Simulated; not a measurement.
# Cr2O6Sr2, r2SCAN +U: a self-consistent calculation at fixed positions

Program: an electronic-structure code (development build), plane waves with its own PAW datasets. The cell is a known structure type with other elements put in, at an estimated volume. It was generated, and needn't be a real material.

## Input

Lengths are in Å, energies in eV and positions fractional. Keys for the starting density, mixing and convergence are left out.

```yaml
crystal:
  lattice:
    - [3.89336434, 0.0, 0.0]
    - [0.0, 3.89336434, 0.0]
    - [0.0, 0.0, 7.78672869]
  atoms:
    - { symbol: Cr, position: [0.0, 0.0, 0.0], spin: 2.0 }
    - { symbol: Cr, position: [0.0, 0.0, 0.5], spin: 2.0 }
    - { symbol: O, position: [0.5, 0.0, 0.0] }
    - { symbol: O, position: [0.5, 0.0, 0.5] }
    - { symbol: O, position: [0.0, 0.5, 0.0] }
    - { symbol: O, position: [0.0, 0.5, 0.5] }
    - { symbol: O, position: [0.0, 0.0, 0.25] }
    - { symbol: O, position: [0.0, 0.0, 0.75] }
    - { symbol: Sr, position: [0.5, 0.5, 0.25] }
    - { symbol: Sr, position: [0.5, 0.5, 0.75] }
kpoints:
  mp_grid: { grid: [5, 5, 3], shift: [0.0, 0.0, 0.0] }
magnetization:
  spin_polarized: true
scf:
  occupations: { method: gaussian, width: 0.0576 }
hamiltonian:
  pseudopotentials: { kind: paw }
  xc: r2scan
  hubbard:
    projectors: all-electron-ortho-atomic
    sites: [{ species: Cr, l: d, u_eff: 6.23 }]
basis:
  ecutwfc: 500
```

## Result

- Free energy: -17288.7733 eV per cell, -1728.8773 eV per atom (its zero depends on the PAW datasets)
- Energy extrapolated to zero smearing: -17288.7690 eV per cell
- Valence electrons: 84
- k-points at the start of the run: 12
- Spin: collinear
- Total spin moment of the cell: about 4.0 μB

Electrons near each atom are the smooth valence density's integral over a sphere (radii in Å: Cr 1.40, O 0.95, Sr 1.40). The spheres may overlap, only waves up to 11 Å⁻¹ are summed, and the values aren't ionic charges. The spin moments are the program's own, from other spheres that don't overlap.

| Atom | Electrons | Spin moment, μB |
|---|---|---|
| Cr 1 | 14.27 | 2.36 |
| Cr 2 | 14.27 | 2.36 |
| O 3 | 5.72 | -0.29 |
| O 4 | 5.72 | -0.29 |
| O 5 | 5.72 | -0.29 |
| O 6 | 5.72 | -0.29 |
| O 7 | 5.73 | -0.24 |
| O 8 | 5.73 | -0.24 |
| Sr 9 | 8.04 | 0.01 |
| Sr 10 | 8.04 | 0.01 |

Long-wave Fourier components of the smooth valence density, as its integral over the cell times exp(-iG·r), in electrons:

| h k l | d, Å | Re | Im |
|---|---|---|---|
| 0 0 2 | 3.893 | 19.4 | 0.00 |
| 0 1 0 | 3.893 | 19.3 | 0.00 |
| 1 0 0 | 3.893 | 19.3 | 0.00 |
| 0 1 2 | 2.753 | 17.1 | 0.00 |
| 0 1 -2 | 2.753 | 17.1 | 0.00 |
| 1 0 2 | 2.753 | 17.1 | 0.00 |
| 1 0 -2 | 2.753 | 17.1 | 0.00 |
| 1 1 0 | 2.753 | 17.2 | 0.00 |
| 1 -1 0 | 2.753 | 17.2 | 0.00 |
| 1 1 2 | 2.248 | -12.4 | 0.00 |
| 1 1 -2 | 2.248 | -12.4 | 0.00 |
| 1 -1 2 | 2.248 | -12.4 | 0.00 |
| 1 -1 -2 | 2.248 | -12.4 | 0.00 |
| 0 0 4 | 1.947 | 34.8 | 0.00 |

This state isn't known to be the ground state.
